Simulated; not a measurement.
# Eu4Zn4P6, a composed functional: a self-consistent calculation at fixed positions

Program: an electronic-structure code (development build), plane waves with its own PAW datasets. The cell is a known structure type with other elements put in, at an estimated volume. It was generated, and needn't be a real material.

## Input

Lengths are in Å, energies in eV and positions fractional. Keys for the starting density, mixing and convergence are left out.

```yaml
crystal:
  lattice:
    - [0.0, 4.17541022, 0.0]
    - [7.86606179, -2.08770561, 0.0]
    - [-0.93291728, 2.08770561, -9.36106498]
  atoms:
    - { symbol: Eu, position: [0.26674, 0.86919, 0.33571] }
    - { symbol: Eu, position: [0.73326, 0.13081, 0.66429] }
    - { symbol: Eu, position: [0.39395, 0.73768, 0.94978] }
    - { symbol: Eu, position: [0.60605, 0.26232, 0.05022] }
    - { symbol: Zn, position: [0.04012, 0.76594, 0.6857] }
    - { symbol: Zn, position: [0.95988, 0.23406, 0.3143] }
    - { symbol: Zn, position: [0.41019, 0.47324, 0.65286] }
    - { symbol: Zn, position: [0.58981, 0.52676, 0.34714] }
    - { symbol: P, position: [0.07743, 0.02999, 0.87513] }
    - { symbol: P, position: [0.92257, 0.97001, 0.12487] }
    - { symbol: P, position: [0.15341, 0.50649, 0.19967] }
    - { symbol: P, position: [0.84659, 0.49351, 0.80033] }
    - { symbol: P, position: [0.38709, 0.2341, 0.45992] }
    - { symbol: P, position: [0.61291, 0.7659, 0.54008] }
kpoints:
  mp_grid: { grid: [5, 3, 2], shift: [0.5, 0.0, 0.0] }
magnetization:
  spin_polarized: false
scf:
  occupations: { method: fermi_dirac }
  lower_state_search: "off"
hamiltonian:
  pseudopotentials: { kind: paw }
  xc:
    exchange: { pbe: { weight: 1.0, kappa: 0.592, mu: 0.2744 } }
    correlation: lda
basis:
  ecutwfc: 420
```

## Result

- Free energy: -53695.5905 eV per cell, -3835.3993 eV per atom (its zero depends on the PAW datasets)
- Energy extrapolated to zero smearing: -53694.8654 eV per cell
- Valence electrons: 146
- k-points at the start of the run: 16
- Spin: not polarised

Electrons near each atom are the smooth valence density's integral over a sphere (radii in Å: Eu 1.40, Zn 1.40, P 1.39). The spheres may overlap, only waves up to 11 Å⁻¹ are summed, and the values aren't ionic charges.

| Atom | Electrons |
|---|---|
| Eu 1 | 14.78 |
| Eu 2 | 14.78 |
| Eu 3 | 14.75 |
| Eu 4 | 14.75 |
| Zn 5 | 11.34 |
| Zn 6 | 11.34 |
| Zn 7 | 11.30 |
| Zn 8 | 11.30 |
| P 9 | 4.57 |
| P 10 | 4.57 |
| P 11 | 4.63 |
| P 12 | 4.63 |
| P 13 | 4.67 |
| P 14 | 4.67 |

Long-wave Fourier components of the smooth valence density, as its integral over the cell times exp(-iG·r), in electrons:

| h k l | d, Å | Re | Im |
|---|---|---|---|
| 0 0 1 | 9.361 | -7.87 | 0.00 |
| 0 1 0 | 7.827 | -0.73 | 0.00 |
| 0 1 -1 | 6.321 | 9.71 | 0.00 |
| 0 1 1 | 5.732 | -6.61 | 0.00 |
| 0 0 2 | 4.681 | -11.9 | 0.00 |
| 0 1 -2 | 4.205 | 16.3 | 0.00 |
| 1 0 0 | 3.965 | -14.7 | 0.00 |
| 1 -1 1 | 3.965 | -14.7 | 0.00 |
| 1 0 1 | 3.923 | -12.0 | 0.00 |
| 1 -1 0 | 3.923 | -12.0 | 0.00 |
| 0 2 0 | 3.914 | -20.2 | 0.00 |
| 0 1 2 | 3.852 | -13.0 | 0.00 |
| 0 2 -1 | 3.745 | -26.1 | 0.00 |
| 0 2 1 | 3.490 | -0.90 | 0.00 |

This state isn't known to be the ground state.
